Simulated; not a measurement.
# Hg5SbSc2, PBE: a self-consistent calculation at fixed positions

Program: an electronic-structure code (development build), plane waves with its own PAW datasets. The cell is a crystal's, with a point defect. It was generated, and needn't be a real material.

## Input

Lengths are in Å, energies in eV and positions fractional. Keys for the starting density, mixing and convergence are left out.

```yaml
crystal:
  lattice:
    - [6.404729, -0.111747, -0.072389]
    - [-3.299141, 5.780182, 0.137103]
    - [-0.054124, 0.087119, 4.904795]
  atoms:
    - { symbol: Hg, position: [0.867535, 0.647972, 0.270235] }
    - { symbol: Hg, position: [0.183635, 0.879586, 0.740646] }
    - { symbol: Hg, position: [0.310694, 0.143054, 0.253417] }
    - { symbol: Hg, position: [0.132815, 0.340118, 0.752875] }
    - { symbol: Sb, position: [0.845055, 0.165987, 0.232593] }
    - { symbol: Hg, position: [0.690798, 0.845705, 0.794529] }
    - { symbol: Sc, position: [0.323725, 0.661963, 0.231357] }
    - { symbol: Sc, position: [0.66117, 0.340708, 0.795024] }
kpoints:
  mp_grid: { grid: [3, 3, 4], shift: [0.5, 0.0, 0.5] }
magnetization:
  spin_polarized: false
scf:
  occupations: { method: fermi_dirac }
  lower_state_search: "off"
hamiltonian:
  pseudopotentials: { kind: paw }
  xc: pbe
basis:
  ecutwfc: 420
```

## Result

- Free energy: -79824.6019 eV per cell, -9978.0752 eV per atom (its zero depends on the PAW datasets)
- Energy extrapolated to zero smearing: -79824.5319 eV per cell
- Valence electrons: 137
- k-points at the start of the run: 18
- Spin: not polarised

Electrons near each atom are the smooth valence density's integral over a sphere (radii in Å: Hg 1.40, Sb 1.40, Sc 1.40). The spheres may overlap, only waves up to 11 Å⁻¹ are summed, and the values aren't ionic charges.

| Atom | Electrons |
|---|---|
| Hg 1 | 18.66 |
| Hg 2 | 18.66 |
| Hg 3 | 18.66 |
| Hg 4 | 18.67 |
| Sb 5 | 13.17 |
| Hg 6 | 18.64 |
| Sc 7 | 9.38 |
| Sc 8 | 9.43 |

Long-wave Fourier components of the smooth valence density, as its integral over the cell times exp(-iG·r), in electrons:

| h k l | d, Å | Re | Im |
|---|---|---|---|
| 0 1 0 | 5.719 | 10.2 | 1.06 |
| 1 -1 0 | 5.668 | 6.30 | -6.50 |
| 1 0 0 | 5.507 | 15.6 | -5.73 |
| 0 0 1 | 4.902 | 6.18 | 3.84 |
| 0 1 1 | 3.788 | -4.47 | 4.37 |
| 1 -1 -1 | 3.776 | 17.2 | 4.16 |
| 1 0 -1 | 3.664 | -7.81 | 5.19 |
| 0 1 -1 | 3.659 | 7.20 | -5.73 |
| 1 0 1 | 3.658 | 0.62 | 5.07 |
| 1 -1 1 | 3.643 | -16.4 | 8.42 |
| 1 -2 0 | 3.325 | -6.35 | -4.66 |
| 1 1 0 | 3.228 | -17.0 | -6.96 |
| 2 -1 0 | 3.200 | -12.2 | 2.04 |
| 0 2 0 | 2.860 | -24.1 | 3.53 |

This state isn't known to be the ground state.
